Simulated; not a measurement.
# O6Ba2MoMn, r2SCAN: a self-consistent calculation at fixed positions

Program: an electronic-structure code (development build), plane waves with its own PAW datasets. The cell is strained, with displaced atoms. It was generated, and needn't be a real material.

## Input

Lengths are in Å, energies in eV and positions fractional. Keys for the starting density, mixing and convergence are left out.

```yaml
crystal:
  lattice:
    - [-0.008607, 3.812845, 4.132855]
    - [4.333834, -0.207631, 4.331879]
    - [4.203096, 3.88113, -0.076892]
  atoms:
    - { symbol: O, position: [0.746381, 0.257014, 0.243236] }
    - { symbol: O, position: [0.281198, 0.753859, 0.26989] }
    - { symbol: O, position: [0.24644, 0.764429, 0.725389] }
    - { symbol: O, position: [0.733501, 0.287509, 0.708572] }
    - { symbol: O, position: [0.3, 0.222878, 0.707912] }
    - { symbol: O, position: [0.738229, 0.744435, 0.245308] }
    - { symbol: Ba, position: [0.221769, 0.270301, 0.256852] }
    - { symbol: Ba, position: [0.746104, 0.745469, 0.752845] }
    - { symbol: Mo, position: [0.511519, 0.506721, 0.492328] }
    - { symbol: Mn, position: [0.976279, 0.973617, 0.030222] }
kpoints:
  mp_grid: { grid: [4, 4, 4], shift: [0.5, 0.5, 0.5] }
magnetization:
  spin_polarized: false
scf:
  occupations: { method: fermi_dirac }
  lower_state_search: "off"
hamiltonian:
  pseudopotentials: { kind: paw }
  xc: r2scan
basis:
  ecutwfc: 500
```

## Result

- Free energy: -24218.1021 eV per cell, -2421.8102 eV per atom (its zero depends on the PAW datasets)
- Energy extrapolated to zero smearing: -24217.9950 eV per cell
- Valence electrons: 85
- k-points at the start of the run: 32
- Spin: not polarised

Electrons near each atom are the smooth valence density's integral over a sphere (radii in Å: O 0.95, Ba 1.40, Mo 1.40, Mn 1.40). The spheres may overlap, only waves up to 11 Å⁻¹ are summed, and the values aren't ionic charges.

| Atom | Electrons |
|---|---|
| O 1 | 5.64 |
| O 2 | 5.78 |
| O 3 | 5.64 |
| O 4 | 5.83 |
| O 5 | 5.61 |
| O 6 | 5.72 |
| Ba 7 | 7.37 |
| Ba 8 | 7.36 |
| Mo 9 | 13.70 |
| Mn 10 | 14.24 |

Long-wave Fourier components of the smooth valence density, as its integral over the cell times exp(-iG·r), in electrons:

| h k l | d, Å | Re | Im |
|---|---|---|---|
| 0 1 0 | 5.008 | 0.73 | 2.77 |
| 0 0 1 | 4.807 | -2.24 | -3.25 |
| 1 0 0 | 4.698 | -0.75 | 2.94 |
| 1 1 1 | 4.675 | -0.71 | 2.39 |
| 0 1 1 | 4.270 | 20.8 | 2.27 |
| 1 1 0 | 4.262 | 20.6 | -0.08 |
| 1 0 1 | 3.943 | 21.9 | -0.12 |
| 1 2 1 | 3.058 | 15.2 | -2.16 |
| 0 1 -1 | 2.995 | 15.3 | 3.41 |
| 1 0 -1 | 2.977 | 15.3 | 5.37 |
| 1 -1 0 | 2.945 | 14.9 | -2.87 |
| 1 1 2 | 2.851 | 15.1 | 0.52 |
| 2 1 1 | 2.803 | 14.6 | 4.26 |
| 1 2 0 | 2.630 | 2.76 | 5.64 |

This state isn't known to be the ground state.
